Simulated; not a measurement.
# Zn2Si2O8Cd4, r2SCAN: a self-consistent calculation at fixed positions

Program: an electronic-structure code (development build), plane waves with its own PAW datasets. The cell is a known structure type with other elements put in, then strained and with its atoms displaced. It was generated, and needn't be a real material.

## Input

Lengths are in Å, energies in eV and positions fractional. Keys for the starting density, mixing and convergence are left out.

```yaml
crystal:
  lattice:
    - [7.144765, -0.006448, 0.003263]
    - [-0.005083, 5.652657, -0.015941]
    - [0.044985, -0.015756, 5.606344]
  atoms:
    - { symbol: Zn, position: [0.99955, 0.190555, 0.003614] }
    - { symbol: Zn, position: [0.500095, 0.811583, 0.501117] }
    - { symbol: Si, position: [0.250937, 0.693264, 0.024278] }
    - { symbol: Si, position: [0.749251, 0.302262, 0.525711] }
    - { symbol: O, position: [0.711092, 0.581135, 0.424455] }
    - { symbol: O, position: [0.216225, 0.41952, 0.928784] }
    - { symbol: Cd, position: [0.496859, 0.197938, 0.007813] }
    - { symbol: Cd, position: [0.00206, 0.801317, 0.501326] }
    - { symbol: O, position: [0.297049, 0.700027, 0.303889] }
    - { symbol: O, position: [0.800874, 0.294389, 0.798302] }
    - { symbol: Cd, position: [0.752168, 0.697112, 0.00231] }
    - { symbol: Cd, position: [0.250112, 0.297616, 0.49894] }
    - { symbol: O, position: [0.947707, 0.210547, 0.352072] }
    - { symbol: O, position: [0.452537, 0.786228, 0.849218] }
    - { symbol: O, position: [0.56445, 0.151274, 0.440905] }
    - { symbol: O, position: [0.066572, 0.85429, 0.937853] }
kpoints:
  mp_grid: { grid: [3, 3, 3], shift: [0.0, 0.5, 0.0] }
magnetization:
  spin_polarized: false
scf:
  occupations: { method: fermi_dirac }
  lower_state_search: "off"
hamiltonian:
  pseudopotentials: { kind: paw }
  xc: r2scan
basis:
  ecutwfc: 500
```

## Result

- Free energy: -45555.5761 eV per cell, -2847.2235 eV per atom (its zero depends on the PAW datasets)
- Energy extrapolated to zero smearing: -45555.5345 eV per cell
- Valence electrons: 160
- k-points at the start of the run: 14
- Spin: not polarised

Electrons near each atom are the smooth valence density's integral over a sphere (radii in Å: Zn 1.40, Si 1.40, O 0.95, Cd 1.40). The spheres may overlap, only waves up to 11 Å⁻¹ are summed, and the values aren't ionic charges.

| Atom | Electrons |
|---|---|
| Zn 1 | 11.65 |
| Zn 2 | 11.66 |
| Si 3 | 6.40 |
| Si 4 | 6.57 |
| O 5 | 5.78 |
| O 6 | 5.81 |
| Cd 7 | 18.55 |
| Cd 8 | 18.55 |
| O 9 | 5.86 |
| O 10 | 5.89 |
| Cd 11 | 18.58 |
| Cd 12 | 18.59 |
| O 13 | 5.74 |
| O 14 | 5.72 |
| O 15 | 5.82 |
| O 16 | 5.79 |

Long-wave Fourier components of the smooth valence density, as its integral over the cell times exp(-iG·r), in electrons:

| h k l | d, Å | Re | Im |
|---|---|---|---|
| 1 0 0 | 7.144 | 0.07 | -0.54 |
| 0 1 0 | 5.653 | 2.66 | -0.36 |
| 0 0 1 | 5.606 | -0.27 | -1.14 |
| 1 -1 0 | 4.437 | 16.2 | -6.98 |
| 1 1 0 | 4.429 | -16.0 | 6.10 |
| 1 0 1 | 4.429 | -7.67 | 16.9 |
| 1 0 -1 | 4.392 | -5.14 | 16.3 |
| 0 1 -1 | 3.992 | -0.39 | -8.48 |
| 0 1 1 | 3.969 | -0.65 | -8.20 |
| 2 0 0 | 3.572 | 13.2 | 0.55 |
| 1 -1 1 | 3.496 | -0.70 | -5.96 |
| 1 1 1 | 3.477 | -0.60 | -5.05 |
| 1 1 -1 | 3.474 | -2.69 | -3.16 |
| 1 -1 -1 | 3.463 | -0.36 | -2.49 |

This state isn't known to be the ground state.
